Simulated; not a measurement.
# InPd2Dy, r2SCAN: a self-consistent calculation at fixed positions

Program: an electronic-structure code (development build), plane waves with its own PAW datasets. The cell is a known structure type with other elements put in, at an estimated volume. It was generated, and needn't be a real material.

## Input

Lengths are in Å, energies in eV and positions fractional. Keys for the starting density, mixing and convergence are left out.

```yaml
crystal:
  lattice:
    - [0.0, 3.31477375, 3.31477375]
    - [3.31477375, 0.0, 3.31477375]
    - [3.31477375, 3.31477375, 0.0]
  atoms:
    - { symbol: In, position: [0.5, 0.5, 0.5] }
    - { symbol: Pd, position: [0.25, 0.25, 0.25] }
    - { symbol: Pd, position: [0.75, 0.75, 0.75] }
    - { symbol: Dy, position: [0.0, 0.0, 0.0] }
kpoints:
  mp_grid: { grid: [5, 5, 5], shift: [0.0, 0.0, 0.0] }
magnetization:
  spin_polarized: true
scf:
  occupations: { method: fermi_dirac, width: 0.0744 }
hamiltonian:
  pseudopotentials: { kind: paw }
  xc: r2scan
basis:
  ecutwfc: 500
```

## Result

- Free energy: -30204.7325 eV per cell, -7551.1831 eV per atom (its zero depends on the PAW datasets)
- Energy extrapolated to zero smearing: -30204.6966 eV per cell
- Valence electrons: 69
- k-points at the start of the run: 63 (the crystal's symmetry wasn't imposed)
- Spin: collinear
- Total spin moment of the cell: about 5.0 μB

Electrons near each atom are the smooth valence density's integral over a sphere (radii in Å: In 1.40, Pd 1.40, Dy 1.40). The spheres may overlap, only waves up to 11 Å⁻¹ are summed, and the values aren't ionic charges. The spin moments are the program's own, from other spheres that don't overlap.

| Atom | Electrons | Spin moment, μB |
|---|---|---|
| In 1 | 11.62 | 0.01 |
| Pd 2 | 17.42 | 0.01 |
| Pd 3 | 17.42 | 0.01 |
| Dy 4 | 17.92 | 4.88 |

Long-wave Fourier components of the smooth valence density, as the integral over the cell of the density times exp(-iG·r), in electrons:

| h k l | d, Å | Re | Im |
|---|---|---|---|
| 0 0 1 | 3.828 | 5.49 | 0.00 |
| 0 1 0 | 3.828 | 5.49 | 0.00 |
| 1 0 0 | 3.828 | 5.49 | 0.00 |
| 1 1 1 | 3.828 | 5.49 | 0.00 |
| 0 1 1 | 3.315 | -3.54 | 0.00 |
| 1 0 1 | 3.315 | -3.53 | 0.00 |
| 1 1 0 | 3.315 | -3.53 | 0.00 |
| 0 1 -1 | 2.344 | 34.3 | 0.00 |
| 1 0 -1 | 2.344 | 34.3 | 0.00 |
| 1 1 2 | 2.344 | 34.3 | 0.00 |
| 1 -1 0 | 2.344 | 34.3 | 0.00 |
| 1 2 1 | 2.344 | 34.3 | 0.00 |
| 2 1 1 | 2.344 | 34.3 | 0.00 |
| 0 1 2 | 1.999 | 3.80 | 0.00 |

This state isn't known to be the ground state. An open f shell has many self-consistent states, and a run often ends in a higher one.
